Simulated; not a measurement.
# Al11Mn4, r2SCAN: a self-consistent calculation at fixed positions

Program: an electronic-structure code (development build), plane waves with its own PAW datasets. The cell matches entry 2106101 of the Crystallography Open Database, at 0.997 times its volume per atom.

## Input

Lengths are in Å, energies in eV and positions fractional. Keys for the starting density, mixing and convergence are left out.

```yaml
crystal:
  lattice:
    - [5.09043304, 0.0, 0.0]
    - [-2.30795938, 8.56555528, 0.0]
    - [-0.91704726, -0.18780151, 4.95889105]
  atoms:
    - { symbol: Al, position: [0.7196, 0.3702, 0.1802] }
    - { symbol: Al, position: [0.2804, 0.6298, 0.8198] }
    - { symbol: Al, position: [0.0, 0.0, 0.0] }
    - { symbol: Al, position: [0.8932, 0.1242, 0.4833] }
    - { symbol: Al, position: [0.1068, 0.8758, 0.5167] }
    - { symbol: Mn, position: [0.85543, 0.39943, 0.69743] }
    - { symbol: Mn, position: [0.14457, 0.60057, 0.30257] }
    - { symbol: Al, position: [0.1705, 0.3214, 0.0547] }
    - { symbol: Al, position: [0.8295, 0.6786, 0.9453] }
    - { symbol: Al, position: [0.5327, 0.1255, 0.8439] }
    - { symbol: Al, position: [0.4673, 0.8745, 0.1561] }
    - { symbol: Mn, position: [0.38915, 0.13307, 0.33365] }
    - { symbol: Mn, position: [0.61085, 0.86693, 0.66635] }
    - { symbol: Al, position: [0.3316, 0.3717, 0.5738] }
    - { symbol: Al, position: [0.6684, 0.6283, 0.4262] }
kpoints:
  mp_grid: { grid: [4, 2, 4], shift: [0.0, 0.0, 0.0] }
magnetization:
  spin_polarized: false
scf:
  occupations: { method: fermi_dirac, width: 0.0299 }
  lower_state_search: "off"
hamiltonian:
  pseudopotentials: { kind: paw }
  xc: r2scan
basis:
  ecutwfc: 500
```

## Result

- Free energy: -21562.6788 eV per cell, -1437.5119 eV per atom (its zero depends on the PAW datasets)
- Energy extrapolated to zero smearing: -21562.6671 eV per cell
- Valence electrons: 93
- k-points at the start of the run: 20
- Spin: not polarised

Electrons near each atom are the smooth valence density's integral over a sphere (radii in Å: Al 1.40, Mn 1.40). The spheres may overlap, only waves up to 11 Å⁻¹ are summed, and the values aren't ionic charges.

| Atom | Electrons |
|---|---|
| Al 1 | 2.38 |
| Al 2 | 2.38 |
| Al 3 | 2.37 |
| Al 4 | 2.24 |
| Al 5 | 2.24 |
| Mn 6 | 14.73 |
| Mn 7 | 14.73 |
| Al 8 | 2.38 |
| Al 9 | 2.38 |
| Al 10 | 2.25 |
| Al 11 | 2.25 |
| Mn 12 | 14.91 |
| Mn 13 | 14.91 |
| Al 14 | 2.39 |
| Al 15 | 2.39 |

Long-wave Fourier components of the smooth valence density, as the integral over the cell of the density times exp(-iG·r), in electrons:

| h k l | d, Å | Re | Im |
|---|---|---|---|
| 0 1 0 | 8.559 | -3.40 | 0.00 |
| 0 0 1 | 4.959 | -19.8 | 0.00 |
| 1 0 0 | 4.830 | -3.65 | 0.00 |
| 1 -1 0 | 4.777 | -23.4 | 0.00 |
| 0 1 -1 | 4.363 | 0.93 | 0.00 |
| 0 2 0 | 4.280 | 4.35 | 0.00 |
| 0 1 1 | 4.222 | -3.96 | 0.00 |
| 1 0 -1 | 3.833 | 33.6 | 0.00 |
| 1 1 0 | 3.801 | -23.3 | 0.00 |
| 1 -1 -1 | 3.758 | 20.8 | 0.00 |
| 1 -2 0 | 3.725 | 36.6 | 0.00 |
| 0 2 -1 | 3.302 | 35.8 | 0.00 |
| 1 1 -1 | 3.286 | -11.6 | 0.00 |
| 1 -1 1 | 3.192 | -7.20 | 0.00 |

This state isn't known to be the ground state. Spin polarisation was switched off, and a magnetic state may lie much lower.
